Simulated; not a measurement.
# Be7Sn, BLYP: a self-consistent calculation at fixed positions

Program: an electronic-structure code (development build), plane waves with its own PAW datasets. The cell is a crystal's, with a point defect. It was generated, and needn't be a real material.

## Input

Lengths are in Å, energies in eV and positions fractional. Keys for the starting density, mixing and convergence are left out.

```yaml
crystal:
  lattice:
    - [-1.471083, 1.44912, 3.678409]
    - [2.999926, -2.918984, 2.483993]
    - [1.503174, 4.371316, 1.229423]
  atoms:
    - { symbol: Be, position: [0.096777, 0.005037, 0.907646] }
    - { symbol: Be, position: [0.51821, 0.999148, 0.448794] }
    - { symbol: Be, position: [0.973187, 0.523739, 0.032258] }
    - { symbol: Be, position: [0.439184, 0.464263, 0.509649] }
    - { symbol: Sn, position: [0.51856, 0.220901, 0.990602] }
    - { symbol: Be, position: [0.04367, 0.24014, 0.489455] }
    - { symbol: Be, position: [0.501956, 0.792653, 0.041536] }
    - { symbol: Be, position: [0.994861, 0.73211, 0.529698] }
kpoints:
  mp_grid: { grid: [5, 4, 4], shift: [0.0, 0.0, 0.5] }
magnetization:
  spin_polarized: false
scf:
  occupations: { method: fermi_dirac, width: 0.0433 }
  lower_state_search: "off"
hamiltonian:
  pseudopotentials: { kind: paw }
  xc: blyp
basis:
  ecutwfc: 420
```

## Result

- Free energy: -6684.2679 eV per cell, -835.5335 eV per atom (its zero depends on the PAW datasets)
- Energy extrapolated to zero smearing: -6684.2595 eV per cell
- Valence electrons: 28
- k-points at the start of the run: 40
- Spin: not polarised

Electrons near each atom are the smooth valence density's integral over a sphere (radii in Å: Be 1.31, Sn 1.40). The spheres may overlap, only waves up to 11 Å⁻¹ are summed, and the values aren't ionic charges.

| Atom | Electrons |
|---|---|
| Be 1 | 2.19 |
| Be 2 | 2.14 |
| Be 3 | 1.88 |
| Be 4 | 2.04 |
| Sn 5 | 12.87 |
| Be 6 | 2.12 |
| Be 7 | 2.23 |
| Be 8 | 1.90 |

Long-wave Fourier components of the smooth valence density, as its integral over the cell times exp(-iG·r), in electrons:

| h k l | d, Å | Re | Im |
|---|---|---|---|
| 0 1 0 | 4.700 | 2.32 | -9.61 |
| 0 0 1 | 4.175 | 8.96 | 0.55 |
| 1 0 0 | 3.776 | -8.88 | 0.18 |
| 1 0 1 | 3.752 | -8.70 | 1.70 |
| 0 1 -1 | 3.621 | 1.31 | -8.43 |
| 1 1 0 | 3.161 | -1.38 | 7.93 |
| 1 -1 1 | 3.082 | -1.96 | -7.44 |
| 1 1 1 | 2.803 | -1.05 | 7.13 |
| 0 1 1 | 2.784 | 2.04 | -6.57 |
| 1 -1 0 | 2.766 | -2.36 | -7.16 |
| 0 2 0 | 2.350 | -5.76 | -2.13 |
| 1 0 -1 | 2.331 | -6.28 | 0.97 |
| 0 2 -1 | 2.320 | -5.87 | -1.95 |
| 1 0 2 | 2.315 | -6.11 | -0.20 |

This state isn't known to be the ground state.
